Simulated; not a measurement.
# ScSi2, a composed functional: a self-consistent calculation at fixed positions

Program: an electronic-structure code (development build), plane waves with its own PAW datasets. The cell is a known structure type with other elements put in, at an estimated volume. It was generated, and needn't be a real material.

## Input

Lengths are in Å, energies in eV and positions fractional. Keys for the starting density, mixing and convergence are left out.

```yaml
crystal:
  lattice:
    - [0.0, 2.767281, 2.767281]
    - [2.767281, 0.0, 2.767281]
    - [2.767281, 2.767281, 0.0]
  atoms:
    - { symbol: Sc, position: [0.0, 0.0, 0.0] }
    - { symbol: Si, position: [0.25, 0.25, 0.25] }
    - { symbol: Si, position: [0.75, 0.75, 0.75] }
kpoints:
  mp_grid: { grid: [6, 6, 6], shift: [0.0, 0.0, 0.0] }
magnetization:
  spin_polarized: false
scf:
  occupations: { method: fermi_dirac }
  lower_state_search: "off"
hamiltonian:
  pseudopotentials: { kind: paw }
  xc:
    exchange: { pbe: { weight: 1.0, kappa: 0.963, mu: 0.2645 } }
    correlation: pbe
basis:
  ecutwfc: 420
```

## Result

- Free energy: -3435.8253 eV per cell, -1145.2751 eV per atom (its zero depends on the PAW datasets)
- Energy extrapolated to zero smearing: -3435.7981 eV per cell
- Valence electrons: 19
- k-points at the start of the run: 16
- Spin: not polarised

Electrons near each atom are the smooth valence density's integral over a sphere (radii in Å: Sc 1.40, Si 1.40). The spheres may overlap, only waves up to 11 Å⁻¹ are summed, and the values aren't ionic charges.

| Atom | Electrons |
|---|---|
| Sc 1 | 10.76 |
| Si 2 | 3.80 |
| Si 3 | 3.80 |

Long-wave Fourier components of the smooth valence density, as its integral over the cell times exp(-iG·r), in electrons:

| h k l | d, Å | Re | Im |
|---|---|---|---|
| 0 1 0 | 3.195 | 6.80 | 0.00 |
| 1 0 0 | 3.195 | 6.80 | 0.00 |
| 0 0 1 | 3.195 | 6.80 | 0.00 |
| 1 1 1 | 3.195 | 6.80 | 0.00 |
| 0 1 1 | 2.767 | 4.31 | 0.00 |
| 1 0 1 | 2.767 | 4.31 | 0.00 |
| 1 1 0 | 2.767 | 4.31 | 0.00 |
| 0 1 -1 | 1.957 | 3.94 | 0.00 |
| 1 0 -1 | 1.957 | 3.94 | 0.00 |
| 1 1 2 | 1.957 | 3.94 | 0.00 |
| 1 2 1 | 1.957 | 3.94 | 0.00 |
| 1 -1 0 | 1.957 | 3.94 | 0.00 |
| 2 1 1 | 1.957 | 3.94 | 0.00 |
| 0 1 2 | 1.669 | 3.02 | 0.00 |

This state isn't known to be the ground state.
